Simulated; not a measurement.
# Sb2Co2F4O4, r2SCAN: a self-consistent calculation at fixed positions

Program: an electronic-structure code (development build), plane waves with its own PAW datasets. The cell is a known structure type with other elements put in, then strained and with its atoms displaced. It was generated, and needn't be a real material.

## Input

Lengths are in Å, energies in eV and positions fractional. Keys for the starting density, mixing and convergence are left out.

```yaml
crystal:
  lattice:
    - [0.036432, 4.963267, -0.12773]
    - [5.715953, -2.437887, 0.140295]
    - [1.203167, 0.147178, -5.180389]
  atoms:
    - { symbol: Sb, position: [0.188981, 0.993806, 0.758404] }
    - { symbol: Sb, position: [0.875606, 0.035607, 0.250121] }
    - { symbol: Co, position: [0.495746, 0.507786, 0.988302] }
    - { symbol: Co, position: [0.98289, 0.495881, 0.52763] }
    - { symbol: F, position: [0.736193, 0.390207, 0.823034] }
    - { symbol: F, position: [0.351121, 0.613267, 0.712539] }
    - { symbol: F, position: [0.260639, 0.597357, 0.201937] }
    - { symbol: F, position: [0.620717, 0.424535, 0.318976] }
    - { symbol: O, position: [0.21071, 0.177759, 0.063769] }
    - { symbol: O, position: [0.975603, 0.803782, 0.43805] }
    - { symbol: O, position: [0.821654, 0.802759, 0.001569] }
    - { symbol: O, position: [0.990532, 0.168728, 0.537597] }
kpoints:
  mp_grid: { grid: [4, 3, 4], shift: [0.5, 0.5, 0.5] }
magnetization:
  spin_polarized: false
scf:
  occupations: { method: fermi_dirac, width: 0.1414 }
  lower_state_search: "off"
hamiltonian:
  pseudopotentials: { kind: paw }
  xc: r2scan
basis:
  ecutwfc: 500
```

## Result

- Free energy: -28769.7025 eV per cell, -2397.4752 eV per atom (its zero depends on the PAW datasets)
- Energy extrapolated to zero smearing: -28769.5713 eV per cell
- Valence electrons: 116
- k-points at the start of the run: 24
- Spin: not polarised

Electrons near each atom are the smooth valence density's integral over a sphere (radii in Å: Sb 1.40, Co 1.39, F 0.96, O 0.95). The spheres may overlap, only waves up to 11 Å⁻¹ are summed, and the values aren't ionic charges.

| Atom | Electrons |
|---|---|
| Sb 1 | 13.22 |
| Sb 2 | 14.51 |
| Co 3 | 17.64 |
| Co 4 | 17.06 |
| F 5 | 6.79 |
| F 6 | 6.75 |
| F 7 | 6.73 |
| F 8 | 6.70 |
| O 9 | 6.00 |
| O 10 | 5.84 |
| O 11 | 5.79 |
| O 12 | 5.86 |

Long-wave Fourier components of the smooth valence density, as its integral over the cell times exp(-iG·r), in electrons:

| h k l | d, Å | Re | Im |
|---|---|---|---|
| 0 1 0 | 5.603 | -18.4 | -0.29 |
| 0 0 1 | 5.191 | 1.42 | 0.56 |
| 1 0 0 | 4.539 | 16.9 | -1.25 |
| 1 -1 0 | 4.529 | 19.8 | -2.28 |
| 0 1 1 | 4.290 | -1.35 | -2.06 |
| 1 0 1 | 3.670 | -18.2 | -5.83 |
| 1 -1 -1 | 3.479 | 15.3 | 7.93 |
| 0 1 -1 | 3.458 | 0.99 | 3.97 |
| 1 -1 1 | 3.350 | 40.2 | -7.48 |
| 1 0 -1 | 3.210 | -39.4 | -0.21 |
| 1 1 0 | 2.988 | 25.3 | -4.21 |
| 1 -2 0 | 2.979 | 18.3 | -0.57 |
| 1 1 1 | 2.850 | 32.9 | -1.89 |
| 0 2 0 | 2.801 | 34.7 | -5.98 |

This state isn't known to be the ground state.
